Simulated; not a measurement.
# H6CaMg2, r2SCAN: a self-consistent calculation at fixed positions

Program: an electronic-structure code (development build), plane waves with its own PAW datasets. The cell is a known structure type with other elements put in, then strained and with its atoms displaced. It was generated, and needn't be a real material.

## Input

Lengths are in Å, energies in eV and positions fractional. Keys for the starting density, mixing and convergence are left out.

```yaml
crystal:
  lattice:
    - [0.011982, 3.428734, 3.419808]
    - [3.408613, 0.019259, 3.41253]
    - [3.413414, 3.426256, 0.014459]
  atoms:
    - { symbol: H, position: [0.751524, 0.247391, 0.239815] }
    - { symbol: H, position: [0.245312, 0.770026, 0.2247] }
    - { symbol: H, position: [0.244907, 0.746301, 0.773005] }
    - { symbol: H, position: [0.768508, 0.253234, 0.75229] }
    - { symbol: H, position: [0.245188, 0.237976, 0.762668] }
    - { symbol: H, position: [0.757069, 0.758293, 0.245275] }
    - { symbol: Ca, position: [0.996076, 0.002427, 0.995382] }
    - { symbol: Mg, position: [0.2511, 0.24623, 0.246224] }
    - { symbol: Mg, position: [0.748816, 0.744606, 0.747014] }
kpoints:
  mp_grid: { grid: [5, 5, 5], shift: [0.0, 0.0, 0.5] }
magnetization:
  spin_polarized: false
scf:
  occupations: { method: fermi_dirac }
  lower_state_search: "off"
hamiltonian:
  pseudopotentials: { kind: paw }
  xc: r2scan
basis:
  ecutwfc: 500
```

## Result

- Free energy: -5762.3235 eV per cell, -640.2582 eV per atom (its zero depends on the PAW datasets)
- Energy extrapolated to zero smearing: -5762.3044 eV per cell
- Valence electrons: 36
- k-points at the start of the run: 63
- Spin: not polarised

Electrons near each atom are the smooth valence density's integral over a sphere (radii in Å: H 0.66, Ca 1.40, Mg 1.40). The spheres may overlap, only waves up to 11 Å⁻¹ are summed, and the values aren't ionic charges.

| Atom | Electrons |
|---|---|
| H 1 | 0.71 |
| H 2 | 0.72 |
| H 3 | 0.72 |
| H 4 | 0.73 |
| H 5 | 0.71 |
| H 6 | 0.72 |
| Ca 7 | 9.97 |
| Mg 8 | 8.75 |
| Mg 9 | 8.76 |

Long-wave Fourier components of the smooth valence density, as its integral over the cell times exp(-iG·r), in electrons:

| h k l | d, Å | Re | Im |
|---|---|---|---|
| 1 1 1 | 3.956 | 7.48 | 0.26 |
| 1 0 0 | 3.937 | 6.99 | 0.16 |
| 0 0 1 | 3.933 | 7.36 | 0.20 |
| 0 1 0 | 3.926 | 6.97 | -0.11 |
| 1 0 1 | 3.418 | -6.69 | -0.17 |
| 1 1 0 | 3.409 | -6.69 | -0.56 |
| 0 1 1 | 3.405 | -6.66 | -0.68 |
| 2 1 1 | 2.421 | 16.1 | 1.15 |
| 1 1 2 | 2.418 | 16.1 | 1.21 |
| 1 2 1 | 2.412 | 16.0 | 0.95 |
| 1 0 -1 | 2.407 | 16.1 | -0.54 |
| 1 -1 0 | 2.406 | 16.0 | -0.21 |
| 0 1 -1 | 2.406 | 16.1 | 0.14 |
| 2 1 2 | 2.067 | 3.60 | 0.36 |

This state isn't known to be the ground state.
